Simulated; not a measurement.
# Ag2P2Ho2, a composed functional: a self-consistent calculation at fixed positions

Program: an electronic-structure code (development build), plane waves with its own PAW datasets. The cell is a known structure type with other elements put in, at an estimated volume. It was generated, and needn't be a real material.

## Input

Lengths are in Å, energies in eV and positions fractional. Keys for the starting density, mixing and convergence are left out.

```yaml
crystal:
  lattice:
    - [2.12719892, 3.6844155, 0.0]
    - [-2.12719892, 3.6844155, 0.0]
    - [0.0, 0.0, 7.79924591]
  atoms:
    - { symbol: Ag, position: [0.3333, 0.3334, 0.75] }
    - { symbol: Ag, position: [0.6666, 0.6667, 0.25] }
    - { symbol: P, position: [0.3333, 0.3334, 0.25] }
    - { symbol: P, position: [0.6666, 0.6667, 0.75] }
    - { symbol: Ho, position: [0.0, 0.0, 0.0] }
    - { symbol: Ho, position: [0.0, 0.0, 0.5] }
kpoints:
  mp_grid: { grid: [5, 5, 3], shift: [0.0, 0.0, 0.5] }
magnetization:
  spin_polarized: false
scf:
  occupations: { method: fermi_dirac }
  lower_state_search: "off"
hamiltonian:
  pseudopotentials: { kind: paw }
  xc: { exchange: rpbe, correlation: lda }
basis:
  ecutwfc: 420
```

## Result

- Free energy: -39668.6452 eV per cell, -6611.4409 eV per atom (its zero depends on the PAW datasets)
- Energy extrapolated to zero smearing: -39667.9846 eV per cell
- Valence electrons: 90
- k-points at the start of the run: 18
- Spin: not polarised

Electrons near each atom are the smooth valence density's integral over a sphere (radii in Å: Ag 1.40, P 1.39, Ho 1.40). The spheres may overlap, only waves up to 11 Å⁻¹ are summed, and the values aren't ionic charges.

| Atom | Electrons |
|---|---|
| Ag 1 | 18.39 |
| Ag 2 | 18.39 |
| P 3 | 4.77 |
| P 4 | 4.77 |
| Ho 5 | 18.98 |
| Ho 6 | 18.98 |

Long-wave Fourier components of the smooth valence density, as its integral over the cell times exp(-iG·r), in electrons:

| h k l | d, Å | Re | Im |
|---|---|---|---|
| 0 0 2 | 3.900 | -3.52 | 0.00 |
| 0 1 0 | 3.684 | 13.7 | 0.01 |
| 1 0 0 | 3.684 | 13.7 | -0.01 |
| 1 1 0 | 3.684 | 13.7 | 0.00 |
| 0 1 1 | 3.331 | 19.5 | -0.01 |
| 0 1 -1 | 3.331 | -19.5 | 0.01 |
| 1 0 1 | 3.331 | 19.5 | 0.01 |
| 1 0 -1 | 3.331 | -19.5 | -0.01 |
| 1 1 1 | 3.331 | -19.5 | 0.00 |
| 1 1 -1 | 3.331 | 19.5 | 0.00 |
| 0 1 2 | 2.678 | 38.1 | 0.00 |
| 0 1 -2 | 2.678 | 38.1 | 0.00 |
| 1 0 2 | 2.678 | 38.1 | 0.00 |
| 1 0 -2 | 2.678 | 38.1 | 0.00 |

This state isn't known to be the ground state.
